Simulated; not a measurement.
# C4K4Pd2, PBE: a self-consistent calculation at fixed positions

Program: an electronic-structure code (development build), plane waves with its own PAW datasets. The cell is a slab in vacuum. It was generated, and needn't be a real material.

## Input

Lengths are in Å, energies in eV and positions fractional. Keys for the starting density, mixing and convergence are left out.

```yaml
crystal:
  lattice:
    - [5.083639, 0.0, 0.0]
    - [2.488663, -6.81686, 0.0]
    - [0.0, 0.0, 18.362557]
  atoms:
    - { symbol: C, position: [0.163806, 0.853139, 0.103692] }
    - { symbol: C, position: [0.446312, 0.266128, 0.287154] }
    - { symbol: C, position: [0.235569, 0.71475, 0.14954] }
    - { symbol: C, position: [0.513652, 0.119834, 0.332835] }
    - { symbol: K, position: [0.566715, 0.048522, 0.147304] }
    - { symbol: K, position: [0.834044, 0.471316, 0.332632] }
    - { symbol: K, position: [0.838935, 0.507852, 0.105621] }
    - { symbol: K, position: [0.122227, 0.930677, 0.291839] }
    - { symbol: Pd, position: [0.06607, 0.07298, 0.036985] }
    - { symbol: Pd, position: [0.345727, 0.482597, 0.220588] }
kpoints:
  mp_grid: { grid: [4, 3, 1], shift: [0.0, 0.0, 0.0] }
magnetization:
  spin_polarized: false
scf:
  occupations: { method: fermi_dirac }
  lower_state_search: "off"
hamiltonian:
  pseudopotentials: { kind: paw }
  xc: pbe
basis:
  ecutwfc: 420
```

## Result

- Free energy: -21097.5498 eV per cell, -2109.7550 eV per atom (its zero depends on the PAW datasets)
- Energy extrapolated to zero smearing: -21097.5491 eV per cell
- Valence electrons: 88
- k-points at the start of the run: 7
- Spin: not polarised

Electrons near each atom are the smooth valence density's integral over a sphere (radii in Å: C 1.06, K 1.40, Pd 1.40). The spheres may overlap, only waves up to 11 Å⁻¹ are summed, and the values aren't ionic charges.

| Atom | Electrons |
|---|---|
| C 1 | 4.27 |
| C 2 | 4.26 |
| C 3 | 4.24 |
| C 4 | 4.00 |
| K 5 | 7.86 |
| K 6 | 7.82 |
| K 7 | 7.83 |
| K 8 | 7.84 |
| Pd 9 | 17.33 |
| Pd 10 | 17.62 |

Long-wave Fourier components of the smooth valence density, as its integral over the cell times exp(-iG·r), in electrons:

| h k l | d, Å | Re | Im |
|---|---|---|---|
| 0 0 1 | 18.363 | 28.8 | -63.1 |
| 0 0 2 | 9.181 | -17.9 | -20.9 |
| 0 1 0 | 6.817 | 1.51 | -8.89 |
| 0 1 1 | 6.391 | 7.22 | 6.69 |
| 0 1 -1 | 6.391 | 15.8 | -10.4 |
| 0 0 3 | 6.121 | 7.76 | -2.50 |
| 0 1 2 | 5.473 | 25.2 | -4.00 |
| 0 1 -2 | 5.473 | 17.8 | 0.40 |
| 1 0 0 | 4.775 | 6.20 | -15.9 |
| 1 1 0 | 4.751 | 15.3 | -1.26 |
| 1 0 1 | 4.622 | -0.63 | -2.78 |
| 1 0 -1 | 4.622 | 24.2 | -12.7 |
| 1 1 1 | 4.600 | 18.6 | -16.9 |
| 1 1 -1 | 4.600 | 1.09 | 0.39 |

This state isn't known to be the ground state.
